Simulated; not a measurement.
# Ni3Yb, a composed functional: a self-consistent calculation at fixed positions

Program: an electronic-structure code (development build), plane waves with its own PAW datasets. The cell is a known structure type with other elements put in, at an estimated volume. It was generated, and needn't be a real material.

## Input

Lengths are in Å, energies in eV and positions fractional. Keys for the starting density, mixing and convergence are left out.

```yaml
crystal:
  lattice:
    - [3.80269652, 0.0, 0.0]
    - [0.0, 3.80269652, 0.0]
    - [0.0, 0.0, 3.80269652]
  atoms:
    - { symbol: Ni, position: [0.0, 0.5, 0.5], spin: 2.0 }
    - { symbol: Ni, position: [0.5, 0.0, 0.5], spin: -2.0 }
    - { symbol: Ni, position: [0.5, 0.5, 0.0], spin: 2.0 }
    - { symbol: Yb, position: [0.0, 0.0, 0.0], spin: -1.0 }
kpoints:
  mp_grid: { grid: [5, 5, 5], shift: [0, 0, 0] }
magnetization:
  spin_polarized: true
scf:
  occupations: { method: fermi_dirac }
hamiltonian:
  pseudopotentials: { kind: paw }
  xc:
    exchange: pbe
    correlation: pbe
    exx: { coeff: 0.184, omega: 0.328 }
basis:
  ecutwfc: 420
```

## Result

- Free energy: -31308.9281 eV per cell, -7827.2320 eV per atom (its zero depends on the PAW datasets)
- Energy extrapolated to zero smearing: -31308.8973 eV per cell
- Valence electrons: 78
- k-points at the start of the run: 18
- Spin: collinear
- Total spin moment of the cell: about -0.6 μB

Electrons near each atom are the smooth valence density's integral over a sphere (radii in Å: Ni 1.38, Yb 1.40). The spheres may overlap, only waves up to 11 Å⁻¹ are summed, and the values aren't ionic charges. The spin moments are the program's own, from other spheres that don't overlap.

| Atom | Electrons | Spin moment, μB |
|---|---|---|
| Ni 1 | 17.82 | 0.23 |
| Ni 2 | 17.82 | 0.23 |
| Ni 3 | 17.82 | 0.23 |
| Yb 4 | 22.38 | -1.02 |

Long-wave Fourier components of the smooth valence density, as its integral over the cell times exp(-iG·r), in electrons:

| h k l | d, Å | Re | Im |
|---|---|---|---|
| 0 0 1 | 3.803 | 3.38 | 0.00 |
| 0 1 0 | 3.803 | 3.38 | 0.00 |
| 1 0 0 | 3.803 | 3.38 | 0.00 |
| 0 1 1 | 2.689 | 2.24 | 0.00 |
| 0 1 -1 | 2.689 | 2.24 | 0.00 |
| 1 0 1 | 2.689 | 2.24 | 0.00 |
| 1 0 -1 | 2.689 | 2.24 | 0.00 |
| 1 1 0 | 2.689 | 2.24 | 0.00 |
| 1 -1 0 | 2.689 | 2.24 | 0.00 |
| 1 1 1 | 2.196 | 46.7 | 0.00 |
| 1 1 -1 | 2.196 | 46.7 | 0.00 |
| 1 -1 1 | 2.196 | 46.7 | 0.00 |
| 1 -1 -1 | 2.196 | 46.7 | 0.00 |
| 0 0 2 | 1.901 | 41.3 | 0.00 |

This state isn't known to be the ground state.
